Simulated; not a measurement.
# Sn4Nd4In2, a composed functional: a self-consistent calculation at fixed positions

Program: an electronic-structure code (development build), plane waves with its own PAW datasets. The cell is a known structure type with other elements put in, then strained and with its atoms displaced. It was generated, and needn't be a real material.

## Input

Lengths are in Å, energies in eV and positions fractional. Keys for the starting density, mixing and convergence are left out.

```yaml
crystal:
  lattice:
    - [8.020165, 0.081398, -0.230365]
    - [0.081398, 7.592729, -0.01579]
    - [-0.132912, -0.00911, 4.56601]
  atoms:
    - { symbol: Sn, position: [0.387156, 0.880009, 0.979062] }
    - { symbol: Sn, position: [0.111593, 0.400997, 0.999669] }
    - { symbol: Sn, position: [0.617281, 0.127039, 0.971009] }
    - { symbol: Sn, position: [0.875543, 0.605196, 0.003617] }
    - { symbol: Nd, position: [0.177477, 0.684009, 0.485258] }
    - { symbol: Nd, position: [0.297779, 0.194023, 0.488167] }
    - { symbol: Nd, position: [0.851802, 0.305149, 0.490378] }
    - { symbol: Nd, position: [0.681933, 0.816376, 0.506927] }
    - { symbol: In, position: [0.988018, 0.005901, 0.932101] }
    - { symbol: In, position: [0.500986, 0.5295, 0.963448] }
kpoints:
  mp_grid: { grid: [3, 3, 4], shift: [0.5, 0.5, 0.5] }
magnetization:
  spin_polarized: false
scf:
  occupations: { method: fermi_dirac }
  lower_state_search: "off"
hamiltonian:
  pseudopotentials: { kind: paw }
  xc: { exchange: rpbe, correlation: none }
basis:
  ecutwfc: 420
```

## Result

- Free energy: -63900.4907 eV per cell, -6390.0491 eV per atom (its zero depends on the PAW datasets)
- Energy extrapolated to zero smearing: -63899.5068 eV per cell
- Valence electrons: 138
- k-points at the start of the run: 18
- Spin: not polarised

Electrons near each atom are the smooth valence density's integral over a sphere (radii in Å: Sn 1.40, Nd 1.40, In 1.40). The spheres may overlap, only waves up to 11 Å⁻¹ are summed, and the values aren't ionic charges.

| Atom | Electrons |
|---|---|
| Sn 1 | 12.49 |
| Sn 2 | 12.65 |
| Sn 3 | 12.43 |
| Sn 4 | 12.60 |
| Nd 5 | 11.55 |
| Nd 6 | 11.53 |
| Nd 7 | 11.58 |
| Nd 8 | 11.55 |
| In 9 | 11.47 |
| In 10 | 11.47 |

Long-wave Fourier components of the smooth valence density, as its integral over the cell times exp(-iG·r), in electrons:

| h k l | d, Å | Re | Im |
|---|---|---|---|
| 1 0 0 | 8.009 | 3.68 | 0.27 |
| 0 1 0 | 7.591 | -1.96 | 1.12 |
| 1 1 0 | 5.567 | -12.2 | -3.50 |
| 1 -1 0 | 5.454 | -11.6 | 6.90 |
| 0 0 1 | 4.560 | 23.1 | 7.80 |
| 1 0 -1 | 4.065 | -1.79 | 4.12 |
| 2 0 0 | 4.004 | 2.01 | 1.15 |
| 0 1 -1 | 3.915 | -2.00 | -2.74 |
| 0 1 1 | 3.904 | -2.80 | 6.38 |
| 1 0 1 | 3.868 | -5.18 | 1.19 |
| 0 2 0 | 3.796 | -0.74 | -4.19 |
| 1 1 -1 | 3.604 | 2.73 | -5.73 |
| 2 1 0 | 3.572 | -2.99 | 0.62 |
| 1 -1 -1 | 3.564 | -0.44 | -4.67 |

This state isn't known to be the ground state.
